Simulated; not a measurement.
# SrFeO2, a composed functional: a self-consistent calculation at fixed positions

Program: an electronic-structure code (development build), plane waves with its own PAW datasets. The cell is strained, with displaced atoms. It was generated, and needn't be a real material.

## Input

Lengths are in Å, energies in eV and positions fractional. Keys for the starting density, mixing and convergence are left out.

```yaml
crystal:
  lattice:
    - [4.132336, -0.102987, -0.011015]
    - [-0.102987, 3.964447, 0.000984]
    - [-0.00959, 0.000857, 3.510702]
  atoms:
    - { symbol: Sr, position: [0.465703, 0.514797, 0.487212] }
    - { symbol: Fe, position: [0.005434, 0.035764, 0.015943], spin: 4.0 }
    - { symbol: O, position: [0.482153, 0.999634, 0.95257] }
    - { symbol: O, position: [0.001488, 0.462888, 0.96926] }
kpoints:
  mp_grid: { grid: [4, 5, 5], shift: [0, 0, 0] }
magnetization:
  spin_polarized: true
scf:
  occupations: { method: fermi_dirac }
hamiltonian:
  pseudopotentials: { kind: paw }
  xc: { exchange: pbesol, correlation: pbesol, exx: { coeff: 0.419 } }
basis:
  ecutwfc: 420
```

## Result

- Free energy: -9114.7568 eV per cell, -2278.6892 eV per atom (its zero depends on the PAW datasets)
- Energy extrapolated to zero smearing: -9114.7568 eV per cell
- Valence electrons: 38
- k-points at the start of the run: 51
- Spin: collinear
- Total spin moment of the cell: about 4.0 μB

Electrons near each atom are the smooth valence density's integral over a sphere (radii in Å: Sr 1.40, Fe 1.40, O 0.95). The spheres may overlap, only waves up to 11 Å⁻¹ are summed, and the values aren't ionic charges. The spin moments are the program's own, from other spheres that don't overlap.

| Atom | Electrons | Spin moment, μB |
|---|---|---|
| Sr 1 | 8.06 | -0.01 |
| Fe 2 | 16.02 | 3.19 |
| O 3 | 5.72 | 0.13 |
| O 4 | 5.82 | 0.14 |

Long-wave Fourier components of the smooth valence density, as its integral over the cell times exp(-iG·r), in electrons:

| h k l | d, Å | Re | Im |
|---|---|---|---|
| 1 0 0 | 4.128 | 6.78 | -2.47 |
| 0 1 0 | 3.961 | 6.51 | -3.55 |
| 0 0 1 | 3.511 | 16.3 | 0.81 |
| 1 -1 0 | 2.933 | 6.37 | 4.13 |
| 1 1 0 | 2.788 | 6.13 | -3.81 |
| 1 0 -1 | 2.682 | 14.5 | 1.16 |
| 1 0 1 | 2.667 | 14.5 | -1.15 |
| 0 1 1 | 2.627 | 13.9 | -3.83 |
| 0 1 -1 | 2.627 | 14.0 | -3.34 |
| 1 -1 -1 | 2.256 | -0.70 | 4.17 |
| 1 -1 1 | 2.247 | -0.26 | -1.52 |
| 1 1 -1 | 2.187 | -0.58 | -1.04 |
| 1 1 1 | 2.180 | -0.50 | -6.50 |
| 2 0 0 | 2.064 | 17.3 | 1.08 |

This state isn't known to be the ground state.
